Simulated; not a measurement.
# Sn2Al2Y3, PBE with spin-orbit coupling: a self-consistent calculation at fixed positions

Program: an electronic-structure code (development build), plane waves with its own PAW datasets. The cell is a known structure type with other elements put in, at an estimated volume, with no exact symmetry. It was generated, and needn't be a real material.

## Input

Lengths are in Å, energies in eV and positions fractional. Keys for the starting density, mixing and convergence are left out.

```yaml
crystal:
  lattice:
    - [0.11953134, -0.09624102, 4.66380465]
    - [4.29019211, -0.10393547, 0.10795104]
    - [1.85493858, 9.842465, -2.47059353]
  atoms:
    - { symbol: Sn, position: [0.341307, 0.619475, 0.720702] }
    - { symbol: Sn, position: [0.661025, 0.383801, 0.288258] }
    - { symbol: Al, position: [0.429663, 0.070664, 0.874904] }
    - { symbol: Al, position: [0.566439, 0.937709, 0.133955] }
    - { symbol: "Y", position: [0.00721, 0.51204, 0.006881] }
    - { symbol: "Y", position: [0.157366, 0.80906, 0.37101] }
    - { symbol: "Y", position: [0.798402, 0.156565, 0.644733] }
kpoints:
  mp_grid: { grid: [4, 4, 2], shift: [0.0, 0.0, 0.0] }
magnetization:
  noncollinear: true
  spin_orbit: true
scf:
  occupations: { method: fermi_dirac, width: 0.0125 }
hamiltonian:
  pseudopotentials: { kind: paw_fr }
  xc: pbe
basis:
  ecutwfc: 420
```

## Result

- Free energy: -24679.2070 eV per cell, -3525.6010 eV per atom (its zero depends on the PAW datasets)
- Energy extrapolated to zero smearing: -24679.2047 eV per cell
- Valence electrons: 67
- k-points at the start of the run: 20
- Spin: spinor wavefunctions, with every site's spin moment under 0.01 μB

Electrons near each atom are the smooth valence density's integral over a sphere (radii in Å: Sn 1.40, Al 1.40, Y 1.40). The spheres may overlap, only waves up to 11 Å⁻¹ are summed, and the values aren't ionic charges.

| Atom | Electrons |
|---|---|
| Sn 1 | 12.41 |
| Sn 2 | 12.42 |
| Al 3 | 2.15 |
| Al 4 | 2.15 |
| Y 5 | 8.71 |
| Y 6 | 8.77 |
| Y 7 | 8.76 |

Long-wave Fourier components of the smooth valence density, as its integral over the cell times exp(-iG·r), in electrons:

| h k l | d, Å | Re | Im |
|---|---|---|---|
| 0 0 1 | 9.832 | -5.03 | 0.27 |
| 0 0 2 | 4.916 | -15.0 | 0.71 |
| 1 0 -1 | 4.571 | -4.58 | 0.71 |
| 1 0 0 | 4.493 | -0.29 | 0.61 |
| 0 1 0 | 4.225 | -13.4 | 1.36 |
| 0 1 1 | 4.145 | -9.61 | 1.42 |
| 1 0 -2 | 3.867 | 9.96 | -2.02 |
| 1 0 1 | 3.729 | 11.4 | -2.35 |
| 0 1 -1 | 3.663 | -2.22 | -1.46 |
| 0 1 2 | 3.512 | 0.75 | -0.35 |
| 0 0 3 | 3.277 | 24.6 | -2.96 |
| 1 1 0 | 3.233 | 20.8 | 3.16 |
| 1 1 -1 | 3.129 | -11.8 | -1.55 |
| 1 -1 -1 | 3.078 | 20.9 | 0.93 |

This state isn't known to be the ground state.
